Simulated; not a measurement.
# Bi4Ni4F4, r2SCAN: a self-consistent calculation at fixed positions

Program: an electronic-structure code (development build), plane waves with its own PAW datasets. The cell is a known structure type with other elements put in, at an estimated volume. It was generated, and needn't be a real material.

## Input

Lengths are in Å, energies in eV and positions fractional. Keys for the starting density, mixing and convergence are left out.

```yaml
crystal:
  lattice:
    - [3.56983554, 3.56983554, 0.0]
    - [0.0, 3.56983554, 6.75184641]
    - [3.56983554, 0.0, 6.75184641]
  atoms:
    - { symbol: Bi, position: [0.08548, 0.16452, 0.16452] }
    - { symbol: Bi, position: [0.58548, 0.66452, 0.66452] }
    - { symbol: Bi, position: [0.41452, 0.33548, 0.33548] }
    - { symbol: Bi, position: [0.91452, 0.83548, 0.83548] }
    - { symbol: Ni, position: [0.1764, 0.5736, 0.5736] }
    - { symbol: Ni, position: [0.6764, 0.0736, 0.0736] }
    - { symbol: Ni, position: [0.3236, 0.9264, 0.9264] }
    - { symbol: Ni, position: [0.8236, 0.4264, 0.4264] }
    - { symbol: F, position: [0.25, 0.0, 0.5] }
    - { symbol: F, position: [0.75, 0.5, 0.0] }
    - { symbol: F, position: [0.25, 0.5, 0.0] }
    - { symbol: F, position: [0.75, 0.0, 0.5] }
kpoints:
  mp_grid: { grid: [4, 4, 4], shift: [0.0, 0.5, 0.5] }
magnetization:
  spin_polarized: true
scf:
  occupations: { method: fermi_dirac }
hamiltonian:
  pseudopotentials: { kind: paw }
  xc: r2scan
basis:
  ecutwfc: 500
```

## Result

- Free energy: -76244.7532 eV per cell, -6353.7294 eV per atom (its zero depends on the PAW datasets)
- Energy extrapolated to zero smearing: -76244.6781 eV per cell
- Valence electrons: 160
- k-points at the start of the run: 11
- Spin: collinear, with every site's spin moment under 0.01 μB

Electrons near each atom are the smooth valence density's integral over a sphere (radii in Å: Bi 1.40, Ni 1.38, F 0.96). The spheres may overlap, only waves up to 11 Å⁻¹ are summed, and the values aren't ionic charges.

| Atom | Electrons |
|---|---|
| Bi 1 | 13.10 |
| Bi 2 | 13.10 |
| Bi 3 | 13.10 |
| Bi 4 | 13.10 |
| Ni 5 | 17.43 |
| Ni 6 | 17.43 |
| Ni 7 | 17.43 |
| Ni 8 | 17.43 |
| F 9 | 6.98 |
| F 10 | 6.98 |
| F 11 | 6.98 |
| F 12 | 6.98 |

Long-wave Fourier components of the smooth valence density, as its integral over the cell times exp(-iG·r), in electrons:

| h k l | d, Å | Re | Im |
|---|---|---|---|
| 0 1 1 | 6.752 | -9.97 | 0.00 |
| 0 2 2 | 3.376 | -13.2 | 0.00 |
| 1 0 -1 | 3.156 | -15.7 | 0.00 |
| 1 2 1 | 3.156 | 15.7 | 0.00 |
| 1 -1 0 | 3.156 | -15.7 | 0.00 |
| 1 1 2 | 3.156 | 15.7 | 0.00 |
| 0 1 -1 | 2.524 | 55.6 | 0.00 |
| 2 1 1 | 2.524 | -55.6 | 0.00 |
| 1 3 2 | 2.453 | 67.6 | 0.00 |
| 1 -2 -1 | 2.453 | -67.6 | 0.00 |
| 1 -1 -2 | 2.453 | -67.6 | 0.00 |
| 1 2 3 | 2.453 | 67.6 | 0.00 |
| 0 2 0 | 2.364 | 36.1 | 0.00 |
| 2 0 0 | 2.364 | -36.1 | 0.00 |

This state isn't known to be the ground state.
